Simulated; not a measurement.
# B2V3Zr, PBE: a self-consistent calculation at fixed positions

Program: an electronic-structure code (development build), plane waves with its own PAW datasets. The cell is a known structure type with other elements put in, at an estimated volume. It was generated, and needn't be a real material.

## Input

Lengths are in Å, energies in eV and positions fractional. Keys for the starting density, mixing and convergence are left out.

```yaml
crystal:
  lattice:
    - [2.508406, 4.344683, 0.0]
    - [-2.508406, 4.344683, 0.0]
    - [0.0, 0.0, 3.146909]
  atoms:
    - { symbol: B, position: [0.3333, 0.3334, 0.0] }
    - { symbol: B, position: [0.6666, 0.6667, 0.0] }
    - { symbol: V, position: [0.5, 0.5, 0.5] }
    - { symbol: V, position: [0.5, 0.0, 0.5] }
    - { symbol: V, position: [0.0, 0.5, 0.5] }
    - { symbol: Zr, position: [0.0, 0.0, 0.0] }
kpoints:
  mp_grid: { grid: [4, 4, 6], shift: [0.0, 0.0, 0.5] }
magnetization:
  spin_polarized: false
scf:
  occupations: { method: fermi_dirac }
  lower_state_search: "off"
hamiltonian:
  pseudopotentials: { kind: paw }
  xc: pbe
basis:
  ecutwfc: 420
```

## Result

- Free energy: -13234.3482 eV per cell, -2205.7247 eV per atom (its zero depends on the PAW datasets)
- Energy extrapolated to zero smearing: -13234.2638 eV per cell
- Valence electrons: 57
- k-points at the start of the run: 21
- Spin: not polarised

Electrons near each atom are the smooth valence density's integral over a sphere (radii in Å: B 1.15, V 1.40, Zr 1.40). The spheres may overlap, only waves up to 11 Å⁻¹ are summed, and the values aren't ionic charges.

| Atom | Electrons |
|---|---|
| B 1 | 3.24 |
| B 2 | 3.24 |
| V 3 | 13.03 |
| V 4 | 13.03 |
| V 5 | 13.03 |
| Zr 6 | 10.17 |

Long-wave Fourier components of the smooth valence density, as its integral over the cell times exp(-iG·r), in electrons:

| h k l | d, Å | Re | Im |
|---|---|---|---|
| 0 1 0 | 4.345 | -4.14 | 0.00 |
| 1 0 0 | 4.345 | -4.14 | 0.00 |
| 1 1 0 | 4.345 | -4.14 | 0.00 |
| 0 0 1 | 3.147 | -16.9 | 0.00 |
| 0 1 1 | 2.549 | 11.0 | 0.00 |
| 0 1 -1 | 2.549 | 11.0 | 0.00 |
| 1 0 1 | 2.549 | 11.0 | 0.00 |
| 1 0 -1 | 2.549 | 11.0 | 0.00 |
| 1 1 1 | 2.549 | 11.0 | 0.00 |
| 1 1 -1 | 2.549 | 11.0 | 0.00 |
| 1 -1 0 | 2.508 | -0.31 | 0.00 |
| 1 2 0 | 2.508 | -0.31 | 0.00 |
| 2 1 0 | 2.508 | -0.31 | 0.00 |
| 0 2 0 | 2.172 | 21.5 | 0.00 |

This state isn't known to be the ground state.
